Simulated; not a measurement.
# Lu2TeN2, PBE: a self-consistent calculation at fixed positions

Program: an electronic-structure code (development build), plane waves with its own PAW datasets. The cell is a known structure type with other elements put in, at an estimated volume. It was generated, and needn't be a real material.

## Input

Lengths are in Å, energies in eV and positions fractional. Keys for the starting density, mixing and convergence are left out.

```yaml
crystal:
  lattice:
    - [0.0, 4.004063, 0.0]
    - [4.004063, 0.0, 0.0]
    - [2.002032, 2.002032, -6.36421]
  atoms:
    - { symbol: Lu, position: [0.344, 0.344, 0.312] }
    - { symbol: Lu, position: [0.656, 0.656, 0.688] }
    - { symbol: Te, position: [0.0, 0.0, 0.0] }
    - { symbol: "N", position: [0.25, 0.75, 0.5] }
    - { symbol: "N", position: [0.75, 0.25, 0.5] }
kpoints:
  mp_grid: { grid: [5, 5, 3], shift: [0.5, 0.5, 0.5] }
magnetization:
  spin_polarized: false
scf:
  occupations: { method: gaussian, width: 0.0429 }
  lower_state_search: "off"
hamiltonian:
  pseudopotentials: { kind: paw }
  xc: pbe
basis:
  ecutwfc: 420
```

## Result

- Free energy: -37216.9032 eV per cell, -7443.3806 eV per atom (its zero depends on the PAW datasets)
- Energy extrapolated to zero smearing: -37216.8990 eV per cell
- Valence electrons: 76
- k-points at the start of the run: 24
- Spin: not polarised

Electrons near each atom are the smooth valence density's integral over a sphere (radii in Å: Lu 1.40, Te 1.40, N 1.02). The spheres may overlap, only waves up to 11 Å⁻¹ are summed, and the values aren't ionic charges.

| Atom | Electrons |
|---|---|
| Lu 1 | 22.89 |
| Lu 2 | 22.89 |
| Te 3 | 14.10 |
| N 4 | 4.69 |
| N 5 | 4.69 |

Long-wave Fourier components of the smooth valence density, as its integral over the cell times exp(-iG·r), in electrons:

| h k l | d, Å | Re | Im |
|---|---|---|---|
| 0 0 1 | 6.364 | -12.5 | 0.00 |
| 0 1 0 | 3.820 | -10.2 | 0.00 |
| 0 1 1 | 3.820 | -10.2 | 0.00 |
| 1 0 0 | 3.820 | -10.2 | 0.00 |
| 1 0 1 | 3.820 | -10.2 | 0.00 |
| 0 0 2 | 3.182 | -8.23 | 0.00 |
| 0 1 -1 | 2.912 | 42.2 | 0.00 |
| 1 0 -1 | 2.912 | 42.2 | 0.00 |
| 0 1 2 | 2.912 | 42.2 | 0.00 |
| 1 0 2 | 2.912 | 42.2 | 0.00 |
| 1 1 1 | 2.831 | 35.4 | 0.00 |
| 1 -1 0 | 2.831 | 35.4 | 0.00 |
| 1 1 0 | 2.587 | 2.17 | 0.00 |
| 1 -1 1 | 2.587 | 2.17 | 0.00 |

This state isn't known to be the ground state.
